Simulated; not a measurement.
# TeSb, PBE: a self-consistent calculation at fixed positions

Program: an electronic-structure code (development build), plane waves with its own PAW datasets. The cell is a known structure type with other elements put in, at an estimated volume. It was generated, and needn't be a real material.

## Input

Lengths are in Å, energies in eV and positions fractional. Keys for the starting density, mixing and convergence are left out.

```yaml
crystal:
  lattice:
    - [0.0, 3.211663, 3.211663]
    - [3.211663, 0.0, 3.211663]
    - [3.211663, 3.211663, 0.0]
  atoms:
    - { symbol: Te, position: [0.0, 0.0, 0.0] }
    - { symbol: Sb, position: [0.5, 0.5, 0.5] }
kpoints:
  mp_grid: { grid: [5, 5, 5], shift: [0.0, 0.0, 0.0] }
magnetization:
  spin_polarized: false
scf:
  occupations: { method: gaussian, width: 0.0148 }
  lower_state_search: "off"
hamiltonian:
  pseudopotentials: { kind: paw }
  xc: pbe
basis:
  ecutwfc: 420
```

## Result

- Free energy: -13464.3887 eV per cell, -6732.1943 eV per atom (its zero depends on the PAW datasets)
- Energy extrapolated to zero smearing: -13464.3879 eV per cell
- Valence electrons: 31
- k-points at the start of the run: 10
- Spin: not polarised

Electrons near each atom are the smooth valence density's integral over a sphere (radii in Å: Te 1.40, Sb 1.40). The spheres may overlap, only waves up to 11 Å⁻¹ are summed, and the values aren't ionic charges.

| Atom | Electrons |
|---|---|
| Te 1 | 13.97 |
| Sb 2 | 12.88 |

Long-wave Fourier components of the smooth valence density, as the integral over the cell of the density times exp(-iG·r), in electrons:

| h k l | d, Å | Re | Im |
|---|---|---|---|
| 0 0 1 | 3.708 | 0.70 | 0.00 |
| 0 1 0 | 3.708 | 0.70 | 0.00 |
| 1 0 0 | 3.708 | 0.70 | 0.00 |
| 1 1 1 | 3.708 | 0.70 | 0.00 |
| 0 1 1 | 3.212 | 19.2 | 0.00 |
| 1 0 1 | 3.212 | 19.2 | 0.00 |
| 1 1 0 | 3.212 | 19.2 | 0.00 |
| 0 1 -1 | 2.271 | 13.8 | 0.00 |
| 1 0 -1 | 2.271 | 13.8 | 0.00 |
| 1 1 2 | 2.271 | 13.8 | 0.00 |
| 1 2 1 | 2.271 | 13.8 | 0.00 |
| 1 -1 0 | 2.271 | 13.8 | 0.00 |
| 2 1 1 | 2.271 | 13.8 | 0.00 |
| 0 1 2 | 1.937 | 0.08 | 0.00 |

This state isn't known to be the ground state.
